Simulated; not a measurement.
# RhLiO2, PBE with spin-orbit coupling: a self-consistent calculation at fixed positions

Program: an electronic-structure code (development build), plane waves with its own PAW datasets. The cell matches entry 1008161 of the Crystallography Open Database, at 1.032 times its volume per atom.

## Input

Lengths are in Å, energies in eV and positions fractional. Keys for the starting density, mixing and convergence are left out.

```yaml
crystal:
  lattice:
    - [3.052025, 0.0, 0.0]
    - [-1.526012, 2.643134, 0.0]
    - [-1.526012, 0.881045, 4.817217]
  atoms:
    - { symbol: Rh, position: [0.0, 0.0, 0.0] }
    - { symbol: Li, position: [0.5, 0.5, 0.5] }
    - { symbol: O, position: [0.25, 0.75, 0.75] }
    - { symbol: O, position: [0.75, 0.25, 0.25] }
kpoints:
  mp_grid: { grid: [7, 7, 4], shift: [0.5, 0.5, 0.5] }
magnetization:
  noncollinear: true
  spin_orbit: true
scf:
  occupations: { method: fermi_dirac }
hamiltonian:
  pseudopotentials: { kind: paw_fr }
  xc: pbe
basis:
  ecutwfc: 420
```

## Result

- Free energy: -7744.0440 eV per cell, -1936.0110 eV per atom (its zero depends on the PAW datasets)
- Energy extrapolated to zero smearing: -7744.0433 eV per cell
- Valence electrons: 32
- k-points at the start of the run: 56
- Spin: spinor wavefunctions, with every site's spin moment under 0.01 μB

Electrons near each atom are the smooth valence density's integral over a sphere (radii in Å: Rh 1.40, Li 1.40, O 0.95). The spheres may overlap, only waves up to 11 Å⁻¹ are summed, and the values aren't ionic charges.

| Atom | Electrons |
|---|---|
| Rh 1 | 16.35 |
| Li 2 | 3.22 |
| O 3 | 5.62 |
| O 4 | 5.62 |

Long-wave Fourier components of the smooth valence density, as its integral over the cell times exp(-iG·r), in electrons:

| h k l | d, Å | Re | Im |
|---|---|---|---|
| 0 0 1 | 4.817 | 11.5 | 0.00 |
| 0 1 0 | 2.600 | 7.62 | 0.00 |
| 1 0 0 | 2.600 | 7.62 | 0.00 |
| 1 -1 -1 | 2.600 | 7.62 | 0.00 |
| 0 1 1 | 2.482 | 2.90 | 0.00 |
| 1 -1 0 | 2.482 | 2.90 | 0.00 |
| 1 0 -1 | 2.482 | 2.90 | 0.00 |
| 0 0 2 | 2.409 | 2.86 | 0.00 |
| 0 1 -1 | 2.133 | 15.3 | 0.00 |
| 1 0 1 | 2.133 | 15.3 | 0.00 |
| 1 -1 -2 | 2.133 | 15.3 | 0.00 |
| 0 1 2 | 1.950 | 5.05 | 0.00 |
| 1 0 -2 | 1.950 | 5.05 | 0.00 |
| 1 -1 1 | 1.950 | 5.05 | 0.00 |

This state isn't known to be the ground state.
